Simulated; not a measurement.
# O12Ni4Hg4, PBE: a self-consistent calculation at fixed positions

Program: an electronic-structure code (development build), plane waves with its own PAW datasets. The cell is a known structure type with other elements put in, at an estimated volume. It was generated, and needn't be a real material.

## Input

Lengths are in Å, energies in eV and positions fractional. Keys for the starting density, mixing and convergence are left out.

```yaml
crystal:
  lattice:
    - [0.0, 9.18671955, 0.0]
    - [-5.3039553, 6.12447601, 4.47215368]
    - [0.0, 6.12447601, 4.47215368]
  atoms:
    - { symbol: O, position: [0.0, 0.085, 0.665] }
    - { symbol: O, position: [0.5, 0.585, 0.165] }
    - { symbol: O, position: [0.2075, 0.7075, 0.0425] }
    - { symbol: O, position: [0.7075, 0.2075, 0.5425] }
    - { symbol: O, position: [0.2925, 0.2075, 0.5425] }
    - { symbol: O, position: [0.7925, 0.7075, 0.0425] }
    - { symbol: O, position: [0.2925, 0.7925, 0.4575] }
    - { symbol: O, position: [0.7925, 0.2925, 0.9575] }
    - { symbol: O, position: [0.0, 0.915, 0.335] }
    - { symbol: O, position: [0.5, 0.415, 0.835] }
    - { symbol: O, position: [0.2075, 0.2925, 0.9575] }
    - { symbol: O, position: [0.7075, 0.7925, 0.4575] }
    - { symbol: Ni, position: [0.0, 0.0, 0.0] }
    - { symbol: Ni, position: [0.5, 0.5, 0.5] }
    - { symbol: Ni, position: [0.0, 0.0, 0.5] }
    - { symbol: Ni, position: [0.5, 0.5, 0.0] }
    - { symbol: Hg, position: [0.0, 0.5, 0.25] }
    - { symbol: Hg, position: [0.5, 0.0, 0.75] }
    - { symbol: Hg, position: [0.0, 0.5, 0.75] }
    - { symbol: Hg, position: [0.5, 0.0, 0.25] }
kpoints:
  mp_grid: { grid: [4, 4, 5], shift: [0.5, 0.5, 0.0] }
magnetization:
  spin_polarized: true
scf:
  occupations: { method: fermi_dirac }
hamiltonian:
  pseudopotentials: { kind: paw }
  xc: pbe
basis:
  ecutwfc: 420
```

## Result

- Free energy: -85398.0742 eV per cell, -4269.9037 eV per atom (its zero depends on the PAW datasets)
- Energy extrapolated to zero smearing: -85397.8211 eV per cell
- Valence electrons: 224
- k-points at the start of the run: 40
- Spin: collinear, with every site's spin moment under 0.01 μB

Electrons near each atom are the smooth valence density's integral over a sphere (radii in Å: O 0.95, Ni 1.38, Hg 1.40). The spheres may overlap, only waves up to 11 Å⁻¹ are summed, and the values aren't ionic charges.

| Atom | Electrons |
|---|---|
| O 1 | 5.55 |
| O 2 | 5.55 |
| O 3 | 5.55 |
| O 4 | 5.55 |
| O 5 | 5.55 |
| O 6 | 5.55 |
| O 7 | 5.55 |
| O 8 | 5.55 |
| O 9 | 5.55 |
| O 10 | 5.55 |
| O 11 | 5.55 |
| O 12 | 5.55 |
| Ni 13 | 18.33 |
| Ni 14 | 18.33 |
| Ni 15 | 18.33 |
| Ni 16 | 18.33 |
| Hg 17 | 18.51 |
| Hg 18 | 18.51 |
| Hg 19 | 18.51 |
| Hg 20 | 18.51 |

Long-wave Fourier components of the smooth valence density, as its integral over the cell times exp(-iG·r), in electrons:

| h k l | d, Å | Re | Im |
|---|---|---|---|
| 1 -1 0 | 3.790 | 14.6 | 0.00 |
| 1 1 0 | 3.790 | 14.6 | 0.00 |
| 2 2 2 | 3.790 | 14.6 | 0.00 |
| 2 0 0 | 2.709 | 84.4 | 0.00 |
| 1 1 2 | 2.709 | 84.4 | 0.00 |
| 1 3 2 | 2.709 | 84.4 | 0.00 |
| 0 2 0 | 2.652 | 75.0 | 0.00 |
| 3 1 2 | 2.652 | 75.0 | 0.00 |
| 3 3 2 | 2.652 | 75.0 | 0.00 |
| 3 0 1 | 2.281 | -26.5 | 0.00 |
| 3 2 1 | 2.281 | 26.5 | 0.00 |
| 0 1 -1 | 2.281 | -26.5 | 0.00 |
| 0 3 1 | 2.281 | 26.5 | 0.00 |
| 3 2 3 | 2.281 | 26.5 | 0.00 |

This state isn't known to be the ground state.
